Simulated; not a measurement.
# Sr2Br8Y2, LDA: a self-consistent calculation at fixed positions

Program: an electronic-structure code (development build), plane waves with its own PAW datasets. The cell is a known structure type with other elements put in, at an estimated volume. It was generated, and needn't be a real material.

## Input

Lengths are in Å, energies in eV and positions fractional. Keys for the starting density, mixing and convergence are left out.

```yaml
crystal:
  lattice:
    - [-1.515375, 0.0, 7.743278]
    - [6.792248, 0.0, 0.0]
    - [2.638437, 6.794902, 3.871639]
  atoms:
    - { symbol: Sr, position: [0.36411, 0.61411, 0.27178] }
    - { symbol: Sr, position: [0.63589, 0.38589, 0.72822] }
    - { symbol: Br, position: [0.36766, 0.63307, 0.87344] }
    - { symbol: Br, position: [0.7589, 0.99349, 0.87344] }
    - { symbol: Br, position: [0.63234, 0.36693, 0.12656] }
    - { symbol: Br, position: [0.2411, 0.00651, 0.12656] }
    - { symbol: Br, position: [0.94483, 0.35436, 0.35398] }
    - { symbol: Br, position: [0.70119, 0.79166, 0.35398] }
    - { symbol: Br, position: [0.05517, 0.64564, 0.64602] }
    - { symbol: Br, position: [0.29881, 0.20834, 0.64602] }
    - { symbol: "Y", position: [0.00076, 0.75076, 0.99848] }
    - { symbol: "Y", position: [0.99924, 0.24924, 0.00152] }
kpoints:
  mp_grid: { grid: [3, 3, 3], shift: [0.5, 0.5, 0.5] }
magnetization:
  spin_polarized: false
scf:
  occupations: { method: gaussian, width: 0.0439 }
  lower_state_search: "off"
hamiltonian:
  pseudopotentials: { kind: paw }
  xc: lda
basis:
  ecutwfc: 420
```

## Result

- Free energy: -35953.1676 eV per cell, -2996.0973 eV per atom (its zero depends on the PAW datasets)
- Energy extrapolated to zero smearing: -35953.1631 eV per cell
- Valence electrons: 98
- k-points at the start of the run: 10
- Spin: not polarised

Electrons near each atom are the smooth valence density's integral over a sphere (radii in Å: Sr 1.40, Br 1.40, Y 1.40). The spheres may overlap, only waves up to 11 Å⁻¹ are summed, and the values aren't ionic charges.

| Atom | Electrons |
|---|---|
| Sr 1 | 7.99 |
| Sr 2 | 7.99 |
| Br 3 | 6.11 |
| Br 4 | 6.11 |
| Br 5 | 6.11 |
| Br 6 | 6.11 |
| Br 7 | 6.09 |
| Br 8 | 6.09 |
| Br 9 | 6.09 |
| Br 10 | 6.09 |
| Y 11 | 8.84 |
| Y 12 | 8.84 |

Long-wave Fourier components of the smooth valence density, as its integral over the cell times exp(-iG·r), in electrons:

| h k l | d, Å | Re | Im |
|---|---|---|---|
| 0 0 1 | 6.795 | 18.2 | 0.00 |
| 1 0 0 | 6.728 | 7.81 | 0.00 |
| 1 0 1 | 6.728 | 7.81 | 0.00 |
| 0 1 0 | 5.985 | -11.8 | 0.00 |
| 0 1 1 | 5.985 | 11.8 | 0.00 |
| 1 -1 1 | 4.327 | 7.61 | 0.00 |
| 1 -1 -1 | 4.327 | -7.61 | 0.00 |
| 1 0 -1 | 3.910 | 9.63 | 0.00 |
| 1 0 2 | 3.910 | 9.63 | 0.00 |
| 2 0 1 | 3.872 | 13.0 | 0.00 |
| 1 1 0 | 3.827 | 9.33 | 0.00 |
| 1 1 2 | 3.827 | -9.33 | 0.00 |
| 0 1 2 | 3.747 | -0.62 | 0.00 |
| 0 1 -1 | 3.747 | 0.62 | 0.00 |

This state isn't known to be the ground state.
